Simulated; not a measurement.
# Cr2Br6Y2, BLYP: a self-consistent calculation at fixed positions

Program: an electronic-structure code (development build), plane waves with its own PAW datasets. The cell is a known structure type with other elements put in, at an estimated volume. It was generated, and needn't be a real material.

## Input

Lengths are in Å, energies in eV and positions fractional. Keys for the starting density, mixing and convergence are left out.

```yaml
crystal:
  lattice:
    - [3.448406, 1.990936, 5.551228]
    - [-3.448406, 1.990936, 5.551228]
    - [0.0, -3.981884, 5.551228]
  atoms:
    - { symbol: Cr, position: [0.0, 0.0, 0.0] }
    - { symbol: Cr, position: [0.5, 0.5, 0.5] }
    - { symbol: Br, position: [0.7435, 0.7565, 0.25] }
    - { symbol: Br, position: [0.25, 0.7435, 0.7565] }
    - { symbol: Br, position: [0.7565, 0.25, 0.7435] }
    - { symbol: Br, position: [0.2565, 0.2435, 0.75] }
    - { symbol: Br, position: [0.75, 0.2565, 0.2435] }
    - { symbol: Br, position: [0.2435, 0.75, 0.2565] }
    - { symbol: "Y", position: [0.25, 0.25, 0.25] }
    - { symbol: "Y", position: [0.75, 0.75, 0.75] }
kpoints:
  mp_grid: { grid: [3, 3, 3], shift: [0.0, 0.0, 0.0] }
magnetization:
  spin_polarized: false
scf:
  occupations: { method: fermi_dirac }
  lower_state_search: "off"
hamiltonian:
  pseudopotentials: { kind: paw }
  xc: blyp
basis:
  ecutwfc: 420
```

## Result

- Free energy: -31260.8844 eV per cell, -3126.0884 eV per atom (its zero depends on the PAW datasets)
- Energy extrapolated to zero smearing: -31260.5884 eV per cell
- Valence electrons: 92
- k-points at the start of the run: 6
- Spin: not polarised

Electrons near each atom are the smooth valence density's integral over a sphere (radii in Å: Cr 1.40, Br 1.40, Y 1.40). The spheres may overlap, only waves up to 11 Å⁻¹ are summed, and the values aren't ionic charges.

| Atom | Electrons |
|---|---|
| Cr 1 | 13.73 |
| Cr 2 | 13.73 |
| Br 3 | 6.28 |
| Br 4 | 6.28 |
| Br 5 | 6.28 |
| Br 6 | 6.28 |
| Br 7 | 6.28 |
| Br 8 | 6.28 |
| Y 9 | 8.71 |
| Y 10 | 8.71 |

Long-wave Fourier components of the smooth valence density, as its integral over the cell times exp(-iG·r), in electrons:

| h k l | d, Å | Re | Im |
|---|---|---|---|
| 0 1 1 | 4.853 | 18.2 | 0.00 |
| 1 1 0 | 4.853 | 18.2 | 0.00 |
| 1 0 1 | 4.853 | 18.2 | 0.00 |
| 0 1 -1 | 3.448 | 25.3 | 0.00 |
| 1 -1 0 | 3.448 | 25.3 | 0.00 |
| 1 0 -1 | 3.448 | 25.3 | 0.00 |
| 1 2 1 | 3.416 | 25.2 | 0.00 |
| 1 1 2 | 3.416 | 25.2 | 0.00 |
| 2 1 1 | 3.416 | 25.2 | 0.00 |
| 0 1 2 | 2.929 | -0.92 | 0.00 |
| 0 2 1 | 2.929 | 0.92 | 0.00 |
| 1 0 2 | 2.929 | 0.92 | 0.00 |
| 1 2 0 | 2.929 | -0.92 | 0.00 |
| 2 1 0 | 2.929 | 0.92 | 0.00 |

This state isn't known to be the ground state.
